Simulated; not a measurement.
# Mn8Ti4, r2SCAN: a self-consistent calculation at fixed positions

Program: an electronic-structure code (development build), plane waves with its own PAW datasets. The cell is disordered. It was generated, and needn't be a real material.

## Input

Lengths are in Å, energies in eV and positions fractional. Keys for the starting density, mixing and convergence are left out.

```yaml
crystal:
  lattice:
    - [4.972707, -0.472061, -0.448721]
    - [-1.133283, 6.298419, 0.915988]
    - [0.456838, 0.36714, 5.846207]
  atoms:
    - { symbol: Mn, position: [0.948117, 0.998786, 0.9042] }
    - { symbol: Mn, position: [0.112471, 0.38166, 0.883472] }
    - { symbol: Mn, position: [0.314529, 0.071346, 0.628195] }
    - { symbol: Mn, position: [0.663805, 0.763742, 0.206809] }
    - { symbol: Mn, position: [0.73402, 0.852222, 0.58163] }
    - { symbol: Mn, position: [0.562867, 0.264669, 0.272932] }
    - { symbol: Mn, position: [0.288297, 0.890026, 0.304862] }
    - { symbol: Mn, position: [0.295999, 0.752205, 0.936376] }
    - { symbol: Ti, position: [0.725777, 0.546673, 0.912353] }
    - { symbol: Ti, position: [0.013283, 0.162796, 0.283479] }
    - { symbol: Ti, position: [0.415873, 0.482224, 0.536494] }
    - { symbol: Ti, position: [0.931403, 0.533832, 0.455317] }
kpoints:
  mp_grid: { grid: [4, 3, 3], shift: [0.0, 0.5, 0.5] }
magnetization:
  spin_polarized: false
scf:
  occupations: { method: fermi_dirac }
  lower_state_search: "off"
hamiltonian:
  pseudopotentials: { kind: paw }
  xc: r2scan
basis:
  ecutwfc: 500
```

## Result

- Free energy: -41237.9894 eV per cell, -3436.4991 eV per atom (its zero depends on the PAW datasets)
- Energy extrapolated to zero smearing: -41237.6970 eV per cell
- Valence electrons: 168
- k-points at the start of the run: 19
- Spin: not polarised

Electrons near each atom are the smooth valence density's integral over a sphere (radii in Å: Mn 1.40, Ti 1.40). The spheres may overlap, only waves up to 11 Å⁻¹ are summed, and the values aren't ionic charges.

| Atom | Electrons |
|---|---|
| Mn 1 | 14.77 |
| Mn 2 | 14.79 |
| Mn 3 | 14.73 |
| Mn 4 | 15.05 |
| Mn 5 | 14.78 |
| Mn 6 | 14.81 |
| Mn 7 | 14.80 |
| Mn 8 | 14.57 |
| Ti 9 | 11.09 |
| Ti 10 | 11.15 |
| Ti 11 | 11.35 |
| Ti 12 | 11.11 |

Long-wave Fourier components of the smooth valence density, as its integral over the cell times exp(-iG·r), in electrons:

| h k l | d, Å | Re | Im |
|---|---|---|---|
| 0 1 0 | 6.096 | 9.41 | 13.3 |
| 0 0 1 | 5.767 | -3.71 | -5.96 |
| 1 0 0 | 4.814 | -1.06 | -4.17 |
| 0 1 1 | 4.656 | -5.92 | 0.62 |
| 1 -1 0 | 4.429 | 15.1 | 0.89 |
| 0 1 -1 | 3.839 | -3.06 | 10.2 |
| 1 0 1 | 3.764 | 24.5 | 11.8 |
| 1 -1 -1 | 3.705 | 6.10 | 5.91 |
| 1 0 -1 | 3.631 | 4.97 | -15.1 |
| 1 1 0 | 3.349 | -6.79 | -18.7 |
| 1 -1 1 | 3.347 | -11.6 | 23.5 |
| 1 1 1 | 3.076 | 11.3 | -15.6 |
| 0 2 0 | 3.048 | 2.39 | 14.7 |
| 1 -2 0 | 2.979 | 18.4 | -0.55 |

This state isn't known to be the ground state.
